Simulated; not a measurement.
# CrBr2, CAM-B3LYP: a self-consistent calculation at fixed positions

Program: an electronic-structure code (development build), plane waves with its own PAW datasets. The cell is a known structure type with other elements put in, at an estimated volume. It was generated, and needn't be a real material.

## Input

Lengths are in Å, energies in eV and positions fractional. Keys for the starting density, mixing and convergence are left out.

```yaml
crystal:
  lattice:
    - [3.755597, 0.0, 0.0]
    - [-1.877799, 3.252446, 0.0]
    - [0.0, 0.0, 6.170614]
  atoms:
    - { symbol: Cr, position: [0.0, 0.0, 0.0], spin: 3.0 }
    - { symbol: Br, position: [0.33333, 0.66667, 0.25], spin: 0.0 }
    - { symbol: Br, position: [0.66667, 0.33333, 0.75], spin: 0.0 }
kpoints:
  mp_grid: { grid: [6, 6, 3], shift: [0, 0, 0] }
magnetization:
  spin_polarized: true
scf:
  occupations: { method: fermi_dirac }
hamiltonian:
  pseudopotentials: { kind: paw }
  xc: cam_b3lyp
basis:
  ecutwfc: 420
```

## Result

- Free energy: -8980.9543 eV per cell, -2993.6514 eV per atom (its zero depends on the PAW datasets)
- Energy extrapolated to zero smearing: -8980.9543 eV per cell
- Valence electrons: 28
- k-points at the start of the run: 17
- Spin: collinear
- Total spin moment of the cell: about 4.0 μB

Electrons near each atom are the smooth valence density's integral over a sphere (radii in Å: Cr 1.40, Br 1.40). The spheres may overlap, only waves up to 11 Å⁻¹ are summed, and the values aren't ionic charges. The spin moments are the program's own, from other spheres that don't overlap.

| Atom | Electrons | Spin moment, μB |
|---|---|---|
| Cr 1 | 12.87 | 3.62 |
| Br 2 | 6.18 | 0.03 |
| Br 3 | 6.18 | 0.03 |

Long-wave Fourier components of the smooth valence density, as its integral over the cell times exp(-iG·r), in electrons:

| h k l | d, Å | Re | Im |
|---|---|---|---|
| 0 0 1 | 6.171 | 12.4 | 0.00 |
| 1 -1 0 | 3.252 | 6.48 | 0.00 |
| 0 1 0 | 3.252 | 6.48 | 0.00 |
| 1 0 0 | 3.252 | 6.49 | 0.00 |
| 0 0 2 | 3.085 | 3.47 | 0.00 |
| 0 1 1 | 2.877 | 13.6 | 0.00 |
| 0 1 -1 | 2.877 | 4.46 | 0.00 |
| 1 0 1 | 2.877 | 4.47 | 0.00 |
| 1 0 -1 | 2.877 | 13.8 | 0.00 |
| 1 -1 1 | 2.877 | 13.6 | 0.00 |
| 1 -1 -1 | 2.877 | 4.46 | 0.00 |
| 1 0 2 | 2.238 | 8.68 | 0.00 |
| 1 0 -2 | 2.238 | 9.00 | 0.00 |
| 1 -1 2 | 2.238 | 8.85 | 0.00 |

This state isn't known to be the ground state.
